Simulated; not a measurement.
# Hg6I2O2, PBE0: a self-consistent calculation at fixed positions

Program: an electronic-structure code (development build), plane waves with its own PAW datasets. The cell is a known structure type with other elements put in, at an estimated volume. It was generated, and needn't be a real material.

## Input

Lengths are in Å, energies in eV and positions fractional. Keys for the starting density, mixing and convergence are left out.

```yaml
crystal:
  lattice:
    - [3.517671, 6.092784, 0.0]
    - [-3.517671, 6.092784, 0.0]
    - [0.0, 0.0, 6.260797]
  atoms:
    - { symbol: Hg, position: [0.16078, 0.16078, 0.25] }
    - { symbol: Hg, position: [0.83922, 0.32156, 0.75] }
    - { symbol: Hg, position: [0.67844, 0.16078, 0.25] }
    - { symbol: Hg, position: [0.83922, 0.83922, 0.75] }
    - { symbol: Hg, position: [0.16078, 0.67844, 0.25] }
    - { symbol: Hg, position: [0.32156, 0.83922, 0.75] }
    - { symbol: I, position: [0.66667, 0.66666, 0.25] }
    - { symbol: I, position: [0.33333, 0.33334, 0.75] }
    - { symbol: O, position: [0.0, 0.0, 0.0] }
    - { symbol: O, position: [0.0, 0.0, 0.5] }
kpoints:
  mp_grid: { grid: [2, 2, 2], shift: [0, 0, 0] }
magnetization:
  spin_polarized: false
scf:
  occupations: { method: fermi_dirac }
hamiltonian:
  pseudopotentials: { kind: paw }
  xc: pbe0
basis:
  ecutwfc: 420
```

## Result

The hybrid ran on the mesh above. Its free energy and density were then corrected to a 3×3×3 mesh, by adding the change that a PBE run showed between the two meshes.

- Free energy: -99042.5624 eV per cell, -9904.2562 eV per atom (its zero depends on the PAW datasets)
- Valence electrons: 166
- k-points at the start of the run: 4
- Spin: not polarised

Electrons near each atom are the smooth valence density's integral over a sphere (radii in Å: Hg 1.40, I 1.40, O 0.95). The spheres may overlap, only waves up to 11 Å⁻¹ are summed, and the values aren't ionic charges.

| Atom | Electrons |
|---|---|
| Hg 1 | 18.37 |
| Hg 2 | 18.37 |
| Hg 3 | 18.37 |
| Hg 4 | 18.37 |
| Hg 5 | 18.37 |
| Hg 6 | 18.37 |
| I 7 | 15.00 |
| I 8 | 15.00 |
| O 9 | 5.43 |
| O 10 | 5.43 |

Long-wave Fourier components of the smooth valence density, as its integral over the cell times exp(-iG·r), in electrons:

| h k l | d, Å | Re | Im |
|---|---|---|---|
| 0 1 0 | 6.093 | 18.6 | 0.00 |
| 1 0 0 | 6.093 | 18.6 | 0.00 |
| 1 1 0 | 6.093 | 18.6 | 0.00 |
| 0 1 1 | 4.366 | -2.53 | 0.00 |
| 0 1 -1 | 4.366 | 2.53 | 0.00 |
| 1 1 1 | 4.366 | 2.53 | 0.00 |
| 1 1 -1 | 4.366 | -2.53 | 0.00 |
| 1 0 1 | 4.366 | -2.53 | 0.00 |
| 1 0 -1 | 4.366 | 2.53 | 0.00 |
| 1 2 0 | 3.518 | 4.97 | 0.00 |
| 1 -1 0 | 3.518 | 4.97 | 0.00 |
| 2 1 0 | 3.518 | 4.97 | 0.00 |
| 0 0 2 | 3.130 | -89.4 | 0.00 |
| 0 2 0 | 3.046 | -39.0 | 0.00 |

This state isn't known to be the ground state.
